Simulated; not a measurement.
# Se2Ni3, a composed functional: a self-consistent calculation at fixed positions

Program: an electronic-structure code (development build), plane waves with its own PAW datasets. The cell is strained, with displaced atoms. It was generated, and needn't be a real material.

## Input

Lengths are in Å, energies in eV and positions fractional. Keys for the starting density, mixing and convergence are left out.

```yaml
crystal:
  lattice:
    - [4.47636, -0.082436, -0.021559]
    - [-0.133212, 4.308136, 0.192133]
    - [-0.071391, 0.143387, 4.135917]
  atoms:
    - { symbol: Se, position: [0.240868, 0.242786, 0.257323] }
    - { symbol: Se, position: [0.742825, 0.756625, 0.751515] }
    - { symbol: Ni, position: [0.497817, 0.249372, 0.748958], spin: 2.0 }
    - { symbol: Ni, position: [0.755801, 0.508043, 0.249512], spin: -2.0 }
    - { symbol: Ni, position: [0.261178, 0.757553, 0.486967], spin: 2.0 }
kpoints:
  mp_grid: { grid: [4, 4, 4], shift: [0, 0, 0] }
magnetization:
  spin_polarized: true
scf:
  occupations: { method: fermi_dirac, width: 0.0126 }
hamiltonian:
  pseudopotentials: { kind: paw }
  xc:
    exchange: pbe
    correlation: pbe
    exx: { coeff: 0.264, omega: 0.185 }
basis:
  ecutwfc: 420
```

## Result

- Free energy: -28455.7583 eV per cell, -5691.1517 eV per atom (its zero depends on the PAW datasets)
- Energy extrapolated to zero smearing: -28455.7582 eV per cell
- Valence electrons: 86
- k-points at the start of the run: 36
- Spin: collinear
- Total spin moment of the cell: about -1.5 μB

Electrons near each atom are the smooth valence density's integral over a sphere (radii in Å: Se 1.40, Ni 1.38). The spheres may overlap, only waves up to 11 Å⁻¹ are summed, and the values aren't ionic charges. The spin moments are the program's own, from other spheres that don't overlap.

| Atom | Electrons | Spin moment, μB |
|---|---|---|
| Se 1 | 15.43 | -0.06 |
| Se 2 | 15.40 | -0.06 |
| Ni 3 | 17.81 | -1.06 |
| Ni 4 | 17.75 | -1.11 |
| Ni 5 | 17.79 | 0.81 |

Long-wave Fourier components of the smooth valence density, as its integral over the cell times exp(-iG·r), in electrons:

| h k l | d, Å | Re | Im |
|---|---|---|---|
| 1 0 0 | 4.471 | -16.0 | -0.21 |
| 0 1 0 | 4.296 | -13.5 | 0.79 |
| 0 0 1 | 4.125 | -15.8 | -1.23 |
| 1 -1 0 | 3.174 | 8.85 | -26.5 |
| 0 1 1 | 3.100 | -7.26 | 0.68 |
| 1 0 -1 | 3.061 | 10.2 | 29.6 |
| 1 1 0 | 3.026 | -9.61 | -2.74 |
| 1 0 1 | 3.004 | -8.01 | -0.92 |
| 0 1 -1 | 2.865 | 5.27 | -25.8 |
| 1 -1 -1 | 2.607 | 13.0 | -1.20 |
| 1 1 1 | 2.491 | -37.4 | 1.18 |
| 1 -1 1 | 2.433 | 11.1 | 0.70 |
| 1 1 -1 | 2.392 | 13.3 | 1.54 |
| 2 0 0 | 2.235 | -28.7 | 1.04 |

This state isn't known to be the ground state.
